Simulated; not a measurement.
# S4In2Zn, LDA: a self-consistent calculation at fixed positions

Program: an electronic-structure code (development build), plane waves with its own PAW datasets. The cell is a known structure type with other elements put in, at an estimated volume. It was generated, and needn't be a real material.

## Input

Lengths are in Å, energies in eV and positions fractional. Keys for the starting density, mixing and convergence are left out.

```yaml
crystal:
  lattice:
    - [0.0, 5.433366, 0.0]
    - [5.433366, 0.0, 0.0]
    - [2.716683, 2.716683, -5.432415]
  atoms:
    - { symbol: S, position: [0.35, 0.39, 0.74] }
    - { symbol: S, position: [0.61, 0.09, 0.26] }
    - { symbol: S, position: [0.91, 0.87, 0.74] }
    - { symbol: S, position: [0.13, 0.65, 0.26] }
    - { symbol: In, position: [0.75, 0.25, 0.5] }
    - { symbol: Zn, position: [0.0, 0.0, 0.0] }
    - { symbol: In, position: [0.5, 0.5, 0.0] }
kpoints:
  mp_grid: { grid: [4, 4, 4], shift: [0.0, 0.0, 0.0] }
magnetization:
  spin_polarized: false
scf:
  occupations: { method: fermi_dirac }
  lower_state_search: "off"
hamiltonian:
  pseudopotentials: { kind: paw }
  xc: lda
basis:
  ecutwfc: 420
```

## Result

- Free energy: -17643.0963 eV per cell, -2520.4423 eV per atom (its zero depends on the PAW datasets)
- Energy extrapolated to zero smearing: -17643.0962 eV per cell
- Valence electrons: 62
- k-points at the start of the run: 14
- Spin: not polarised

Electrons near each atom are the smooth valence density's integral over a sphere (radii in Å: S 1.32, In 1.40, Zn 1.40). The spheres may overlap, only waves up to 11 Å⁻¹ are summed, and the values aren't ionic charges.

| Atom | Electrons |
|---|---|
| S 1 | 5.35 |
| S 2 | 5.35 |
| S 3 | 5.35 |
| S 4 | 5.35 |
| In 5 | 11.61 |
| Zn 6 | 11.52 |
| In 7 | 11.64 |

Long-wave Fourier components of the smooth valence density, as the integral over the cell of the density times exp(-iG·r), in electrons:

| h k l | d, Å | Re | Im |
|---|---|---|---|
| 0 0 1 | 5.432 | 9.30 | 0.00 |
| 0 1 0 | 4.860 | 0.81 | -8.49 |
| 0 1 1 | 4.860 | 0.81 | 8.49 |
| 1 0 0 | 4.860 | 0.81 | 8.49 |
| 1 0 1 | 4.860 | 0.81 | -8.49 |
| 1 1 1 | 3.842 | 9.15 | 0.00 |
| 1 -1 0 | 3.842 | 9.15 | 0.00 |
| 1 1 0 | 3.137 | 24.3 | 11.2 |
| 1 1 2 | 3.137 | 24.3 | -11.2 |
| 1 -1 1 | 3.137 | 24.3 | 11.2 |
| 1 -1 -1 | 3.137 | 24.3 | -11.2 |
| 0 1 2 | 3.014 | 0.40 | -8.26 |
| 0 1 -1 | 3.014 | 0.40 | 8.26 |
| 1 0 2 | 3.014 | 0.40 | 8.26 |

This state isn't known to be the ground state.
